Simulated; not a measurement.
# F6TlCs3, a composed functional: a self-consistent calculation at fixed positions

Program: an electronic-structure code (development build), plane waves with its own PAW datasets. The cell is strained, with displaced atoms. It was generated, and needn't be a real material.

## Input

Lengths are in Å, energies in eV and positions fractional. Keys for the starting density, mixing and convergence are left out.

```yaml
crystal:
  lattice:
    - [0.018529, 6.822271, 0.045692]
    - [6.859405, 0.018529, -0.049883]
    - [3.474377, 3.387965, -4.858809]
  atoms:
    - { symbol: F, position: [0.978159, 0.285445, 0.001787] }
    - { symbol: F, position: [0.262533, 0.988972, 0.032726] }
    - { symbol: F, position: [0.015581, 0.720505, 0.977707] }
    - { symbol: F, position: [0.7288, 0.997933, 0.982104] }
    - { symbol: Tl, position: [0.003932, 0.981588, 0.01207] }
    - { symbol: F, position: [0.217246, 0.206865, 0.57541] }
    - { symbol: F, position: [0.798802, 0.786383, 0.425989] }
    - { symbol: Cs, position: [0.504052, 0.486681, 0.005937] }
    - { symbol: Cs, position: [0.748124, 0.250842, 0.51707] }
    - { symbol: Cs, position: [0.240805, 0.738967, 0.510408] }
kpoints:
  mp_grid: { grid: [3, 3, 4], shift: [0.0, 0.5, 0.5] }
magnetization:
  spin_polarized: false
scf:
  occupations: { method: fermi_dirac }
  lower_state_search: "off"
hamiltonian:
  pseudopotentials: { kind: paw }
  xc: { exchange: r2scan, correlation: pbesol }
basis:
  ecutwfc: 500
```

## Result

- Free energy: -33435.1136 eV per cell, -3343.5114 eV per atom (its zero depends on the PAW datasets)
- Energy extrapolated to zero smearing: -33435.1136 eV per cell
- Valence electrons: 82
- k-points at the start of the run: 18
- Spin: not polarised

Electrons near each atom are the smooth valence density's integral over a sphere (radii in Å: F 0.96, Tl 1.40, Cs 1.40). The spheres may overlap, only waves up to 11 Å⁻¹ are summed, and the values aren't ionic charges.

| Atom | Electrons |
|---|---|
| F 1 | 6.78 |
| F 2 | 6.87 |
| F 3 | 6.84 |
| F 4 | 6.80 |
| Tl 5 | 12.24 |
| F 6 | 6.76 |
| F 7 | 6.79 |
| Cs 8 | 6.69 |
| Cs 9 | 6.71 |
| Cs 10 | 6.72 |

Long-wave Fourier components of the smooth valence density, as its integral over the cell times exp(-iG·r), in electrons:

| h k l | d, Å | Re | Im |
|---|---|---|---|
| 0 1 1 | 5.641 | 17.4 | -0.14 |
| 1 0 0 | 5.618 | 19.7 | -0.02 |
| 0 1 0 | 5.564 | 17.6 | 1.28 |
| 1 0 1 | 5.547 | 16.2 | 0.51 |
| 0 0 1 | 4.856 | 18.3 | 0.33 |
| 1 1 1 | 4.850 | 11.9 | -0.17 |
| 1 -1 0 | 4.823 | 11.0 | -3.02 |
| 1 -1 -1 | 3.457 | 4.33 | 0.76 |
| 1 1 2 | 3.433 | 0.88 | -1.14 |
| 1 1 0 | 3.430 | 6.70 | 1.65 |
| 0 2 1 | 3.429 | 32.3 | 2.13 |
| 2 0 1 | 3.411 | 31.5 | -1.55 |
| 1 -1 1 | 3.389 | 1.75 | -2.03 |
| 0 1 2 | 2.944 | 3.15 | -1.27 |

This state isn't known to be the ground state.
